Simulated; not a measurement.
# O7Tl2Pb2, PBE: a self-consistent calculation at fixed positions

Program: an electronic-structure code (development build), plane waves with its own PAW datasets. The cell is a known structure type with other elements put in, then strained and with its atoms displaced. It was generated, and needn't be a real material.

## Input

Lengths are in Å, energies in eV and positions fractional. Keys for the starting density, mixing and convergence are left out.

```yaml
crystal:
  lattice:
    - [-3.627439, 0.010768, 4.776774]
    - [1.124617, -5.279509, -0.011278]
    - [3.60212, 0.004327, 4.75764]
  atoms:
    - { symbol: O, position: [0.008645, 0.978356, 0.001433] }
    - { symbol: O, position: [0.584907, 0.809163, 0.424006] }
    - { symbol: O, position: [0.410917, 0.210304, 0.588905] }
    - { symbol: O, position: [0.943265, 0.275104, 0.379471] }
    - { symbol: O, position: [0.368063, 0.70395, 0.922405] }
    - { symbol: O, position: [0.091957, 0.700007, 0.571336] }
    - { symbol: O, position: [0.554918, 0.281456, 0.102491] }
    - { symbol: Tl, position: [0.297685, 0.47039, 0.316209] }
    - { symbol: Tl, position: [0.719441, 0.512231, 0.672991] }
    - { symbol: Pb, position: [0.72464, 0.095476, 0.227576] }
    - { symbol: Pb, position: [0.209359, 0.904049, 0.762252] }
kpoints:
  mp_grid: { grid: [3, 4, 3], shift: [0.5, 0.0, 0.0] }
magnetization:
  spin_polarized: false
scf:
  occupations: { method: fermi_dirac }
  lower_state_search: "off"
hamiltonian:
  pseudopotentials: { kind: paw }
  xc: pbe
basis:
  ecutwfc: 420
```

## Result

- Free energy: -50655.4763 eV per cell, -4605.0433 eV per atom (its zero depends on the PAW datasets)
- Energy extrapolated to zero smearing: -50655.4653 eV per cell
- Valence electrons: 96
- k-points at the start of the run: 19
- Spin: not polarised

Electrons near each atom are the smooth valence density's integral over a sphere (radii in Å: O 0.95, Tl 1.40, Pb 1.40). The spheres may overlap, only waves up to 11 Å⁻¹ are summed, and the values aren't ionic charges.

| Atom | Electrons |
|---|---|
| O 1 | 5.90 |
| O 2 | 5.78 |
| O 3 | 5.69 |
| O 4 | 5.64 |
| O 5 | 5.66 |
| O 6 | 5.71 |
| O 7 | 5.81 |
| Tl 8 | 11.21 |
| Tl 9 | 11.04 |
| Pb 10 | 13.30 |
| Pb 11 | 13.56 |

Long-wave Fourier components of the smooth valence density, as its integral over the cell times exp(-iG·r), in electrons:

| h k l | d, Å | Re | Im |
|---|---|---|---|
| 1 0 0 | 5.691 | -7.13 | -3.37 |
| 0 0 1 | 5.667 | -10.4 | -2.08 |
| 0 1 0 | 5.279 | 1.51 | -0.81 |
| 1 0 1 | 4.767 | 12.0 | 3.42 |
| 1 -1 0 | 4.247 | -5.79 | -2.98 |
| 0 1 1 | 4.228 | -7.36 | 0.03 |
| 1 1 0 | 3.578 | 18.8 | 4.92 |
| 0 1 -1 | 3.578 | 28.1 | 0.57 |
| 1 -1 1 | 3.543 | 33.2 | 0.24 |
| 1 0 -1 | 3.535 | -10.2 | -4.80 |
| 1 1 1 | 3.532 | 38.1 | 5.15 |
| 1 -1 -1 | 3.270 | -27.7 | -1.76 |
| 2 0 1 | 2.904 | 5.90 | -1.92 |
| 1 0 2 | 2.894 | 11.5 | 0.93 |

This state isn't known to be the ground state.
